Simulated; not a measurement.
# Lu2Si2Au2, a composed functional: a self-consistent calculation at fixed positions

Program: an electronic-structure code (development build), plane waves with its own PAW datasets. The cell is a known structure type with other elements put in, at an estimated volume, with no exact symmetry. It was generated, and needn't be a real material.

## Input

Lengths are in Å, energies in eV and positions fractional. Keys for the starting density, mixing and convergence are left out.

```yaml
crystal:
  lattice:
    - [2.08651577, 3.60536419, -0.02568784]
    - [-2.09365719, 3.6094874, -0.03844252]
    - [0.02137511, -0.0620507, 7.04308459]
  atoms:
    - { symbol: Lu, position: [0.972244, 0.998104, 0.002314] }
    - { symbol: Lu, position: [0.951781, 0.039718, 0.411602] }
    - { symbol: Si, position: [0.365058, 0.318134, 0.294979] }
    - { symbol: Si, position: [0.331014, 0.447658, 0.707374] }
    - { symbol: Au, position: [0.630615, 0.738143, 0.259621] }
    - { symbol: Au, position: [0.610414, 0.657107, 0.817632] }
kpoints:
  mp_grid: { grid: [5, 5, 3], shift: [0.5, 0.0, 0.0] }
magnetization:
  spin_polarized: false
scf:
  occupations: { method: fermi_dirac }
  lower_state_search: "off"
hamiltonian:
  pseudopotentials: { kind: paw }
  xc:
    exchange: { pbe: { weight: 1.0, kappa: 1.274, mu: 0.2572 } }
    correlation: lda
basis:
  ecutwfc: 420
```

## Result

- Free energy: -57699.7211 eV per cell, -9616.6202 eV per atom (its zero depends on the PAW datasets)
- Energy extrapolated to zero smearing: -57699.6803 eV per cell
- Valence electrons: 96
- k-points at the start of the run: 38
- Spin: not polarised

Electrons near each atom are the smooth valence density's integral over a sphere (radii in Å: Lu 1.40, Si 1.40, Au 1.40). The spheres may overlap, only waves up to 11 Å⁻¹ are summed, and the values aren't ionic charges.

| Atom | Electrons |
|---|---|
| Lu 1 | 23.14 |
| Lu 2 | 23.57 |
| Si 3 | 4.47 |
| Si 4 | 4.54 |
| Au 5 | 18.60 |
| Au 6 | 18.51 |

Long-wave Fourier components of the smooth valence density, as the integral over the cell of the density times exp(-iG·r), in electrons:

| h k l | d, Å | Re | Im |
|---|---|---|---|
| 0 0 1 | 7.042 | 7.74 | -13.9 |
| 0 1 0 | 3.620 | 26.6 | 18.2 |
| 1 0 0 | 3.614 | 15.2 | 24.7 |
| 1 1 0 | 3.607 | 26.6 | -15.5 |
| 0 0 2 | 3.521 | 2.31 | 28.0 |
| 0 1 -1 | 3.238 | 1.10 | 23.6 |
| 1 1 -1 | 3.234 | -0.21 | -1.11 |
| 1 0 -1 | 3.220 | -4.80 | 11.2 |
| 1 0 1 | 3.211 | 5.04 | -7.41 |
| 0 1 1 | 3.201 | 0.62 | -7.50 |
| 1 1 1 | 3.188 | 5.13 | -4.52 |
| 1 1 -2 | 2.542 | 21.9 | 4.22 |
| 0 1 -2 | 2.542 | 30.7 | -24.9 |
| 1 0 -2 | 2.526 | 43.4 | -11.8 |

This state isn't known to be the ground state.
